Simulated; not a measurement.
# LiRu2Si2, PBE: a self-consistent calculation at fixed positions

Program: an electronic-structure code (development build), plane waves with its own PAW datasets. The cell is a known structure type with other elements put in, then strained and with its atoms displaced. It was generated, and needn't be a real material.

## Input

Lengths are in Å, energies in eV and positions fractional. Keys for the starting density, mixing and convergence are left out.

```yaml
crystal:
  lattice:
    - [-0.040045, 3.892735, -0.027049]
    - [3.83403, -0.040045, 0.053248]
    - [1.834603, 1.958038, -4.569244]
  atoms:
    - { symbol: Li, position: [0.995075, 0.983699, 0.999398] }
    - { symbol: Ru, position: [0.748959, 0.230241, 0.506661] }
    - { symbol: Ru, position: [0.264033, 0.743088, 0.498403] }
    - { symbol: Si, position: [0.382436, 0.379567, 0.237016] }
    - { symbol: Si, position: [0.628531, 0.627122, 0.74516] }
kpoints:
  mp_grid: { grid: [5, 5, 4], shift: [0.0, 0.0, 0.0] }
magnetization:
  spin_polarized: false
scf:
  occupations: { method: tetrahedron }
  lower_state_search: "off"
hamiltonian:
  pseudopotentials: { kind: paw }
  xc: pbe
basis:
  ecutwfc: 420
```

## Result

- Free energy: -13234.5860 eV per cell, -2646.9172 eV per atom (its zero depends on the PAW datasets)
- Valence electrons: 43
- k-points at the start of the run: 51
- Spin: not polarised

Electrons near each atom are the smooth valence density's integral over a sphere (radii in Å: Li 1.40, Ru 1.40, Si 1.40). The spheres may overlap, only waves up to 11 Å⁻¹ are summed, and the values aren't ionic charges.

| Atom | Electrons |
|---|---|
| Li 1 | 2.75 |
| Ru 2 | 15.85 |
| Ru 3 | 15.84 |
| Si 4 | 4.42 |
| Si 5 | 4.71 |

Long-wave Fourier components of the smooth valence density, as its integral over the cell times exp(-iG·r), in electrons:

| h k l | d, Å | Re | Im |
|---|---|---|---|
| 0 0 1 | 4.581 | -23.1 | 0.43 |
| 1 0 1 | 3.599 | 0.11 | -0.01 |
| 0 1 0 | 3.570 | 0.57 | 0.35 |
| 1 0 0 | 3.565 | -1.38 | 0.20 |
| 0 1 1 | 3.502 | -0.59 | 0.10 |
| 1 -1 0 | 2.759 | -14.2 | 2.10 |
| 1 1 1 | 2.703 | -14.1 | -0.24 |
| 0 1 -1 | 2.421 | 1.36 | 0.00 |
| 1 0 2 | 2.418 | 2.44 | 0.11 |
| 1 -1 1 | 2.394 | 16.6 | -2.22 |
| 1 0 -1 | 2.387 | 3.42 | -0.03 |
| 0 1 2 | 2.357 | 2.07 | 0.20 |
| 1 1 0 | 2.338 | 16.1 | 0.83 |
| 1 -1 -1 | 2.333 | 16.1 | -1.72 |

This state isn't known to be the ground state.
